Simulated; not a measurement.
# Tl7C7, a composed functional: a self-consistent calculation at fixed positions

Program: an electronic-structure code (development build), plane waves with its own PAW datasets. The cell is a slab in vacuum. It was generated, and needn't be a real material.

## Input

Lengths are in Å, energies in eV and positions fractional. Keys for the starting density, mixing and convergence are left out.

```yaml
crystal:
  lattice:
    - [4.150302, 0.0, 0.0]
    - [-0.087836, 3.976651, 0.0]
    - [0.0, 0.0, 42.26064164]
  atoms:
    - { symbol: Tl, position: [0.952848, 0.988586, 0.20113277] }
    - { symbol: Tl, position: [0.032668, 0.036586, 0.29293762] }
    - { symbol: Tl, position: [0.989352, 0.919987, 0.38683696] }
    - { symbol: Tl, position: [0.908386, 0.994727, 0.47276829] }
    - { symbol: Tl, position: [0.951464, 0.037154, 0.56373832] }
    - { symbol: Tl, position: [0.960012, 0.0495, 0.65586285] }
    - { symbol: Tl, position: [0.993752, 0.05057, 0.74768012] }
    - { symbol: C, position: [0.427317, 0.44806, 0.24677183] }
    - { symbol: C, position: [0.499005, 0.496116, 0.33754144] }
    - { symbol: C, position: [0.408097, 0.528976, 0.42877898] }
    - { symbol: C, position: [0.510256, 0.527728, 0.52817254] }
    - { symbol: C, position: [0.369883, 0.611474, 0.6091546] }
    - { symbol: C, position: [0.476363, 0.51147, 0.70047247] }
    - { symbol: C, position: [0.367677, 0.531545, 0.79886723] }
kpoints:
  mp_grid: { grid: [4, 5, 1], shift: [0.0, 0.0, 0.0] }
magnetization:
  spin_polarized: false
scf:
  occupations: { method: methfessel_paxton, width: 0.0891 }
  lower_state_search: "off"
hamiltonian:
  pseudopotentials: { kind: paw }
  xc: { exchange: slater, correlation: vwn5 }
efield:
  axis: 3
  dipole_correction: true
basis:
  ecutwfc: 420
```

## Result

- Free energy: -79680.6422 eV per cell, -5691.4744 eV per atom (its zero depends on the PAW datasets)
- Energy extrapolated to zero smearing: -79680.6417 eV per cell
- Valence electrons: 119
- k-points at the start of the run: 11
- Spin: not polarised

Electrons near each atom are the smooth valence density's integral over a sphere (radii in Å: Tl 1.40, C 1.06). The spheres may overlap, only waves up to 11 Å⁻¹ are summed, and the values aren't ionic charges.

| Atom | Electrons |
|---|---|
| Tl 1 | 11.10 |
| Tl 2 | 11.07 |
| Tl 3 | 11.08 |
| Tl 4 | 11.08 |
| Tl 5 | 11.07 |
| Tl 6 | 11.08 |
| Tl 7 | 11.07 |
| C 8 | 2.92 |
| C 9 | 2.89 |
| C 10 | 2.93 |
| C 11 | 2.91 |
| C 12 | 2.90 |
| C 13 | 2.90 |
| C 14 | 2.84 |

Long-wave Fourier components of the smooth valence density, as its integral over the cell times exp(-iG·r), in electrons:

| h k l | d, Å | Re | Im |
|---|---|---|---|
| 0 0 1 | 42.261 | -54.1 | -5.03 |
| 0 0 2 | 21.130 | -21.4 | -4.04 |
| 0 0 3 | 14.087 | 4.44 | 1.79 |
| 0 0 4 | 10.565 | 13.4 | 6.09 |
| 0 0 5 | 8.452 | 7.72 | 2.42 |
| 0 0 6 | 7.043 | -6.30 | -3.93 |
| 0 0 7 | 6.037 | -4.05 | -5.70 |
| 0 0 8 | 5.283 | -6.01 | -4.80 |
| 0 0 9 | 4.696 | 5.33 | 12.0 |
| 0 0 10 | 4.226 | 0.82 | 18.0 |
| 1 0 0 | 4.149 | 42.6 | 4.25 |
| 1 0 1 | 4.129 | -18.1 | -9.78 |
| 1 0 -1 | 4.129 | -18.9 | -0.93 |
| 1 0 2 | 4.072 | -4.82 | 2.53 |

This state isn't known to be the ground state.
